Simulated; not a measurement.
# S2Ba2O2Bi, RPBE: a self-consistent calculation at fixed positions

Program: an electronic-structure code (development build), plane waves with its own PAW datasets. The cell is a known structure type with other elements put in, at an estimated volume. It was generated, and needn't be a real material.

## Input

Lengths are in Å, energies in eV and positions fractional. Keys for the starting density, mixing and convergence are left out.

```yaml
crystal:
  lattice:
    - [0.0, 4.518442, 0.0]
    - [4.518442, 0.0, 0.0]
    - [2.259221, 2.259221, -7.665295]
  atoms:
    - { symbol: S, position: [0.75, 0.25, 0.5] }
    - { symbol: S, position: [0.25, 0.75, 0.5] }
    - { symbol: Ba, position: [0.3652, 0.3652, 0.2696] }
    - { symbol: Ba, position: [0.6348, 0.6348, 0.7304] }
    - { symbol: O, position: [0.5, 0.0, 0.0] }
    - { symbol: O, position: [0.0, 0.5, 0.0] }
    - { symbol: Bi, position: [0.0, 0.0, 0.0] }
kpoints:
  mp_grid: { grid: [4, 4, 3], shift: [0.0, 0.0, 0.0] }
magnetization:
  spin_polarized: false
scf:
  occupations: { method: fermi_dirac }
  lower_state_search: "off"
hamiltonian:
  pseudopotentials: { kind: paw }
  xc: rpbe
basis:
  ecutwfc: 420
```

## Result

- Free energy: -27283.4022 eV per cell, -3897.6289 eV per atom (its zero depends on the PAW datasets)
- Energy extrapolated to zero smearing: -27283.3397 eV per cell
- Valence electrons: 59
- k-points at the start of the run: 17
- Spin: not polarised

Electrons near each atom are the smooth valence density's integral over a sphere (radii in Å: S 1.32, Ba 1.40, O 0.95, Bi 1.40). The spheres may overlap, only waves up to 11 Å⁻¹ are summed, and the values aren't ionic charges.

| Atom | Electrons |
|---|---|
| S 1 | 5.32 |
| S 2 | 5.32 |
| Ba 3 | 7.48 |
| Ba 4 | 7.48 |
| O 5 | 5.60 |
| O 6 | 5.60 |
| Bi 7 | 12.76 |

Long-wave Fourier components of the smooth valence density, as its integral over the cell times exp(-iG·r), in electrons:

| h k l | d, Å | Re | Im |
|---|---|---|---|
| 0 0 1 | 7.665 | 12.0 | 0.00 |
| 0 1 0 | 4.334 | 2.90 | 0.00 |
| 0 1 1 | 4.334 | 2.90 | 0.00 |
| 1 0 0 | 4.334 | 2.90 | 0.00 |
| 1 0 1 | 4.334 | 2.90 | 0.00 |
| 0 0 2 | 3.833 | 17.8 | 0.00 |
| 0 1 2 | 3.385 | 15.7 | 0.00 |
| 0 1 -1 | 3.385 | 15.7 | 0.00 |
| 1 0 2 | 3.385 | 15.7 | 0.00 |
| 1 0 -1 | 3.385 | 15.7 | 0.00 |
| 1 1 1 | 3.195 | 0.64 | 0.00 |
| 1 -1 0 | 3.195 | 0.64 | 0.00 |
| 1 1 0 | 2.949 | 3.14 | 0.00 |
| 1 1 2 | 2.949 | 3.14 | 0.00 |

This state isn't known to be the ground state.
